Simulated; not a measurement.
# Cl4Be2, r2SCAN: a self-consistent calculation at fixed positions

Program: an electronic-structure code (development build), plane waves with its own PAW datasets. The cell is a known structure type with other elements put in, then strained and with its atoms displaced. It was generated, and needn't be a real material.

## Input

Lengths are in Å, energies in eV and positions fractional. Keys for the starting density, mixing and convergence are left out.

```yaml
crystal:
  lattice:
    - [-0.026967, -0.070416, 5.387011]
    - [5.236529, 0.009787, -0.027093]
    - [2.640891, 5.05143, -2.773142]
  atoms:
    - { symbol: Cl, position: [0.143529, 0.077158, 0.231401] }
    - { symbol: Cl, position: [0.906895, 0.924898, 0.777675] }
    - { symbol: Cl, position: [0.364292, 0.345543, 0.768584] }
    - { symbol: Cl, position: [0.612338, 0.691813, 0.250927] }
    - { symbol: Be, position: [0.261246, 0.994331, 0.991673] }
    - { symbol: Be, position: [0.716503, 0.024758, 0.981114] }
kpoints:
  mp_grid: { grid: [4, 4, 4], shift: [0.0, 0.5, 0.0] }
magnetization:
  spin_polarized: false
scf:
  occupations: { method: cold, width: 0.2069 }
  lower_state_search: "off"
hamiltonian:
  pseudopotentials: { kind: paw }
  xc: r2scan
basis:
  ecutwfc: 500
```

## Result

- Free energy: -4530.0108 eV per cell, -755.0018 eV per atom (its zero depends on the PAW datasets)
- Energy extrapolated to zero smearing: -4530.0108 eV per cell
- Valence electrons: 32
- k-points at the start of the run: 32
- Spin: not polarised

Electrons near each atom are the smooth valence density's integral over a sphere (radii in Å: Cl 1.28, Be 1.31). The spheres may overlap, only waves up to 11 Å⁻¹ are summed, and the values aren't ionic charges.

| Atom | Electrons |
|---|---|
| Cl 1 | 6.28 |
| Cl 2 | 6.33 |
| Cl 3 | 6.31 |
| Cl 4 | 6.30 |
| Be 5 | 2.79 |
| Be 6 | 2.01 |

Long-wave Fourier components of the smooth valence density, as the integral over the cell of the density times exp(-iG·r), in electrons:

| h k l | d, Å | Re | Im |
|---|---|---|---|
| 0 0 1 | 5.010 | 4.48 | 0.00 |
| 1 0 -1 | 4.796 | 0.21 | -2.20 |
| 1 0 0 | 4.693 | -0.04 | -1.89 |
| 0 1 1 | 4.647 | 7.46 | -1.45 |
| 0 1 0 | 4.634 | 6.54 | 0.36 |
| 1 -1 -1 | 3.773 | 1.07 | -1.13 |
| 1 1 0 | 3.735 | 0.35 | -0.47 |
| 1 -1 -2 | 3.045 | -12.9 | -1.61 |
| 1 1 -1 | 3.017 | 13.5 | -0.92 |
| 1 -1 0 | 2.984 | 13.0 | 0.12 |
| 1 1 1 | 2.972 | -12.7 | 1.80 |
| 1 0 -2 | 2.872 | 0.62 | 1.01 |
| 0 1 2 | 2.820 | -2.03 | -0.36 |
| 0 1 -1 | 2.812 | -1.48 | 0.31 |

This state isn't known to be the ground state.
